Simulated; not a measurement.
# Pd2F4, r2SCAN +U with spin-orbit coupling: a self-consistent calculation at fixed positions

Program: an electronic-structure code (development build), plane waves with its own PAW datasets. The cell is a known structure type with other elements put in, at an estimated volume. It was generated, and needn't be a real material.

## Input

Lengths are in Å, energies in eV and positions fractional. Keys for the starting density, mixing and convergence are left out.

```yaml
crystal:
  lattice:
    - [4.97792108, 0.0, 0.0]
    - [0.0, 4.97792108, 0.0]
    - [0.0, 0.0, 3.27224477]
  atoms:
    - { symbol: Pd, position: [0.0, 0.0, 0.0] }
    - { symbol: Pd, position: [0.5, 0.5, 0.5] }
    - { symbol: F, position: [0.304, 0.304, 0.0] }
    - { symbol: F, position: [0.696, 0.696, 0.0] }
    - { symbol: F, position: [0.804, 0.196, 0.5] }
    - { symbol: F, position: [0.196, 0.804, 0.5] }
kpoints:
  mp_grid: { grid: [4, 4, 6], shift: [0.0, 0.0, 0.0] }
magnetization:
  noncollinear: true
  spin_orbit: true
scf:
  occupations: { method: gaussian, width: 0.028 }
hamiltonian:
  pseudopotentials: { kind: paw_fr }
  xc: r2scan
  hubbard:
    projectors: all-electron-ortho-atomic
    sites: [{ species: Pd, l: d, u_eff: 2.99 }]
basis:
  ecutwfc: 500
```

## Result

- Free energy: -17188.7403 eV per cell, -2864.7901 eV per atom (its zero depends on the PAW datasets)
- Energy extrapolated to zero smearing: -17188.7403 eV per cell
- Valence electrons: 64
- k-points at the start of the run: 24
- Spin: spinor wavefunctions, with every site's spin moment under 0.01 μB

Electrons near each atom are the smooth valence density's integral over a sphere (radii in Å: Pd 1.40, F 0.96). The spheres may overlap, only waves up to 11 Å⁻¹ are summed, and the values aren't ionic charges.

| Atom | Electrons |
|---|---|
| Pd 1 | 17.05 |
| Pd 2 | 17.05 |
| F 3 | 6.71 |
| F 4 | 6.71 |
| F 5 | 6.71 |
| F 6 | 6.71 |

Eigenvalues of the Hubbard occupation matrices (spin and orbital together):

- Pd 1 4d: 0.35 0.35 0.93 0.93 0.99 0.99 0.99 0.99 0.99 0.99
- Pd 2 4d: 0.35 0.35 0.93 0.93 0.99 0.99 0.99 0.99 0.99 0.99

Long-wave Fourier components of the smooth valence density, as its integral over the cell times exp(-iG·r), in electrons:

| h k l | d, Å | Re | Im |
|---|---|---|---|
| 1 1 0 | 3.520 | 28.1 | 0.00 |
| 1 -1 0 | 3.520 | 28.1 | 0.00 |
| 0 1 1 | 2.734 | 14.5 | 0.00 |
| 0 1 -1 | 2.734 | 14.5 | 0.00 |
| 1 0 1 | 2.734 | 14.5 | 0.00 |
| 1 0 -1 | 2.734 | 14.5 | 0.00 |
| 0 2 0 | 2.489 | 4.53 | 0.00 |
| 2 0 0 | 2.489 | 4.53 | 0.00 |
| 1 1 1 | 2.397 | -16.7 | 0.00 |
| 1 1 -1 | 2.397 | -16.7 | 0.00 |
| 1 -1 1 | 2.397 | 16.7 | 0.00 |
| 1 -1 -1 | 2.397 | 16.7 | 0.00 |
| 1 2 0 | 2.226 | 10.5 | 0.00 |
| 1 -2 0 | 2.226 | -10.5 | 0.00 |

A later search on this cell and these settings reached a state 416 meV per atom lower, so the state above isn't the ground state.
